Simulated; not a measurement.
# F5Be2Co, BLYP: a self-consistent calculation at fixed positions

Program: an electronic-structure code (development build), plane waves with its own PAW datasets. The cell is a known structure type with other elements put in, at an estimated volume, with no exact symmetry. It was generated, and needn't be a real material.

## Input

Lengths are in Å, energies in eV and positions fractional. Keys for the starting density, mixing and convergence are left out.

```yaml
crystal:
  lattice:
    - [3.557573, 2.100489, 0.0]
    - [3.590572, -2.100489, 0.0]
    - [0.095676, -0.030823, -5.481114]
  atoms:
    - { symbol: F, position: [0.323, 0.315, 0.2] }
    - { symbol: F, position: [0.584, 0.916, 0.475] }
    - { symbol: Be, position: [0.695, 0.605, 0.587] }
    - { symbol: F, position: [0.661, 0.673, 0.825] }
    - { symbol: F, position: [0.034, 0.366, 0.533] }
    - { symbol: Be, position: [0.36, 0.26, 0.437] }
    - { symbol: F, position: [0.47, 0.48, 0.53] }
    - { symbol: Co, position: [0.0, 0.0, 0.0] }
kpoints:
  mp_grid: { grid: [5, 5, 4], shift: [0.5, 0.5, 0.0] }
magnetization:
  spin_polarized: false
scf:
  occupations: { method: fermi_dirac, width: 0.0178 }
  lower_state_search: "off"
hamiltonian:
  pseudopotentials: { kind: paw }
  xc: blyp
basis:
  ecutwfc: 420
```

## Result

- Free energy: -9371.4749 eV per cell, -1171.4344 eV per atom (its zero depends on the PAW datasets)
- Energy extrapolated to zero smearing: -9371.4655 eV per cell
- Valence electrons: 56
- k-points at the start of the run: 51
- Spin: not polarised

Electrons near each atom are the smooth valence density's integral over a sphere (radii in Å: F 0.96, Be 1.31, Co 1.39). The spheres may overlap, only waves up to 11 Å⁻¹ are summed, and the values aren't ionic charges.

| Atom | Electrons |
|---|---|
| F 1 | 6.85 |
| F 2 | 7.09 |
| Be 3 | 12.64 |
| F 4 | 6.84 |
| F 5 | 7.08 |
| Be 6 | 12.72 |
| F 7 | 7.07 |
| Co 8 | 15.70 |

Long-wave Fourier components of the smooth valence density, as its integral over the cell times exp(-iG·r), in electrons:

| h k l | d, Å | Re | Im |
|---|---|---|---|
| 0 0 1 | 5.481 | -1.37 | 1.32 |
| 0 1 0 | 3.634 | 3.02 | -2.71 |
| 1 0 0 | 3.609 | 1.81 | 0.45 |
| 1 1 0 | 3.573 | 0.79 | -2.46 |
| 0 1 1 | 3.048 | 7.33 | -0.12 |
| 1 0 1 | 3.020 | 7.34 | 0.56 |
| 1 1 1 | 3.018 | 24.5 | 2.68 |
| 0 1 -1 | 3.010 | 23.6 | 5.81 |
| 1 0 -1 | 3.009 | 24.3 | -0.65 |
| 1 1 -1 | 2.970 | 6.37 | -1.19 |
| 0 0 2 | 2.741 | 20.0 | -1.37 |
| 0 1 2 | 2.203 | 2.36 | 3.01 |
| 1 1 2 | 2.193 | 14.5 | -3.27 |
| 1 0 2 | 2.187 | 3.13 | -0.62 |

This state isn't known to be the ground state.
